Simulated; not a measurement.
# Pd6Re4As2, r2SCAN: a self-consistent calculation at fixed positions

Program: an electronic-structure code (development build), plane waves with its own PAW datasets. The cell is a known structure type with other elements put in, at an estimated volume. It was generated, and needn't be a real material.

## Input

Lengths are in Å, energies in eV and positions fractional. Keys for the starting density, mixing and convergence are left out.

```yaml
crystal:
  lattice:
    - [5.395817, 3.122265, 0.0]
    - [5.395817, -3.122265, 0.0]
    - [0.0, 0.0, -5.286144]
  atoms:
    - { symbol: Pd, position: [0.946, 0.054, 0.979] }
    - { symbol: Pd, position: [0.054, 0.946, 0.479] }
    - { symbol: Re, position: [0.6565, 0.9843, 0.693] }
    - { symbol: Re, position: [0.3435, 0.0157, 0.193] }
    - { symbol: Re, position: [0.0157, 0.3435, 0.693] }
    - { symbol: Re, position: [0.9843, 0.6565, 0.193] }
    - { symbol: As, position: [0.291, 0.709, 0.795] }
    - { symbol: As, position: [0.709, 0.291, 0.295] }
    - { symbol: Pd, position: [0.4223, 0.3339, 0.0] }
    - { symbol: Pd, position: [0.5777, 0.6661, 0.5] }
    - { symbol: Pd, position: [0.6661, 0.5777, 0.0] }
    - { symbol: Pd, position: [0.3339, 0.4223, 0.5] }
kpoints:
  mp_grid: { grid: [4, 4, 4], shift: [0.0, 0.0, 0.5] }
magnetization:
  spin_polarized: false
scf:
  occupations: { method: fermi_dirac }
  lower_state_search: "off"
hamiltonian:
  pseudopotentials: { kind: paw }
  xc: r2scan
basis:
  ecutwfc: 500
```

## Result

- Free energy: -95153.1077 eV per cell, -7929.4256 eV per atom (its zero depends on the PAW datasets)
- Energy extrapolated to zero smearing: -95152.8866 eV per cell
- Valence electrons: 198
- k-points at the start of the run: 14
- Spin: not polarised

Electrons near each atom are the smooth valence density's integral over a sphere (radii in Å: Pd 1.40, Re 1.40, As 1.40). The spheres may overlap, only waves up to 11 Å⁻¹ are summed, and the values aren't ionic charges.

| Atom | Electrons |
|---|---|
| Pd 1 | 18.07 |
| Pd 2 | 18.07 |
| Re 3 | 13.58 |
| Re 4 | 13.58 |
| Re 5 | 13.58 |
| Re 6 | 13.58 |
| As 7 | 15.22 |
| As 8 | 15.22 |
| Pd 9 | 18.05 |
| Pd 10 | 18.05 |
| Pd 11 | 18.05 |
| Pd 12 | 18.05 |

Long-wave Fourier components of the smooth valence density, as its integral over the cell times exp(-iG·r), in electrons:

| h k l | d, Å | Re | Im |
|---|---|---|---|
| 0 1 0 | 5.405 | -9.58 | 0.00 |
| 1 0 0 | 5.405 | -9.58 | 0.00 |
| 1 1 0 | 5.396 | 28.3 | 0.00 |
| 0 1 1 | 3.779 | -6.11 | -8.29 |
| 0 1 -1 | 3.779 | 6.11 | -8.29 |
| 1 0 1 | 3.779 | 6.11 | 8.29 |
| 1 0 -1 | 3.779 | -6.11 | 8.29 |
| 1 -1 0 | 3.122 | 25.4 | 0.00 |
| 1 2 0 | 3.117 | 30.8 | 0.00 |
| 2 1 0 | 3.117 | 30.8 | 0.00 |
| 0 2 0 | 2.702 | 10.5 | 0.00 |
| 2 0 0 | 2.702 | 10.5 | 0.00 |
| 2 2 0 | 2.698 | -8.23 | 0.00 |
| 1 -1 1 | 2.688 | -34.3 | -15.5 |

This state isn't known to be the ground state.
